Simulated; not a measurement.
# Fe4Si2O8, a composed functional: a self-consistent calculation at fixed positions

Program: an electronic-structure code (development build), plane waves with its own PAW datasets. The cell matches entry 9000735 of the Crystallography Open Database, at 1.013 times its volume per atom.

## Input

Lengths are in Å, energies in eV and positions fractional. Keys for the starting density, mixing and convergence are left out.

```yaml
crystal:
  lattice:
    - [0.0, 4.13540487, 4.13540487]
    - [4.13540487, 0.0, 4.13540487]
    - [4.13540487, 4.13540487, 0.0]
  atoms:
    - { symbol: Fe, position: [0.5, 0.5, 0.5] }
    - { symbol: Fe, position: [0.0, 0.5, 0.5] }
    - { symbol: Fe, position: [0.5, 0.5, 0.0] }
    - { symbol: Fe, position: [0.5, 0.0, 0.5] }
    - { symbol: Si, position: [0.125, 0.125, 0.125] }
    - { symbol: Si, position: [0.875, 0.875, 0.875] }
    - { symbol: O, position: [0.2409, 0.2409, 0.2409] }
    - { symbol: O, position: [0.2227, 0.7591, 0.7591] }
    - { symbol: O, position: [0.2409, 0.2409, 0.7773] }
    - { symbol: O, position: [0.7591, 0.2227, 0.7591] }
    - { symbol: O, position: [0.7773, 0.2409, 0.2409] }
    - { symbol: O, position: [0.7591, 0.7591, 0.7591] }
    - { symbol: O, position: [0.2409, 0.7773, 0.2409] }
    - { symbol: O, position: [0.7591, 0.7591, 0.2227] }
kpoints:
  mp_grid: { grid: [4, 4, 4], shift: [0.0, 0.0, 0.0] }
magnetization:
  spin_polarized: false
scf:
  occupations: { method: fermi_dirac, width: 0.018 }
  lower_state_search: "off"
hamiltonian:
  pseudopotentials: { kind: paw }
  xc: { exchange: r2scan, correlation: pbe }
basis:
  ecutwfc: 500
```

## Result

- Free energy: -23770.7798 eV per cell, -1697.9128 eV per atom (its zero depends on the PAW datasets)
- Energy extrapolated to zero smearing: -23770.7798 eV per cell
- Valence electrons: 120
- k-points at the start of the run: 8
- Spin: not polarised

Electrons near each atom are the smooth valence density's integral over a sphere (radii in Å: Fe 1.40, Si 1.40, O 0.95). The spheres may overlap, only waves up to 11 Å⁻¹ are summed, and the values aren't ionic charges.

| Atom | Electrons |
|---|---|
| Fe 1 | 15.49 |
| Fe 2 | 15.49 |
| Fe 3 | 15.49 |
| Fe 4 | 15.49 |
| Si 5 | 6.62 |
| Si 6 | 6.62 |
| O 7 | 5.84 |
| O 8 | 5.84 |
| O 9 | 5.84 |
| O 10 | 5.84 |
| O 11 | 5.84 |
| O 12 | 5.84 |
| O 13 | 5.84 |
| O 14 | 5.84 |

Long-wave Fourier components of the smooth valence density, as its integral over the cell times exp(-iG·r), in electrons:

| h k l | d, Å | Re | Im |
|---|---|---|---|
| 0 0 1 | 4.775 | -20.6 | 0.00 |
| 0 1 0 | 4.775 | -20.6 | 0.00 |
| 1 0 0 | 4.775 | -20.6 | 0.00 |
| 1 1 1 | 4.775 | 20.6 | 0.00 |
| 0 1 -1 | 2.924 | 2.04 | 0.00 |
| 1 0 -1 | 2.924 | 2.04 | 0.00 |
| 1 1 2 | 2.924 | -2.04 | 0.00 |
| 1 2 1 | 2.924 | -2.04 | 0.00 |
| 1 -1 0 | 2.924 | 2.04 | 0.00 |
| 2 1 1 | 2.924 | -2.04 | 0.00 |
| 0 1 2 | 2.494 | -21.9 | 0.00 |
| 0 2 1 | 2.494 | -21.9 | 0.00 |
| 1 0 2 | 2.494 | -21.9 | 0.00 |
| 1 1 -1 | 2.494 | 21.9 | 0.00 |

This state isn't known to be the ground state.
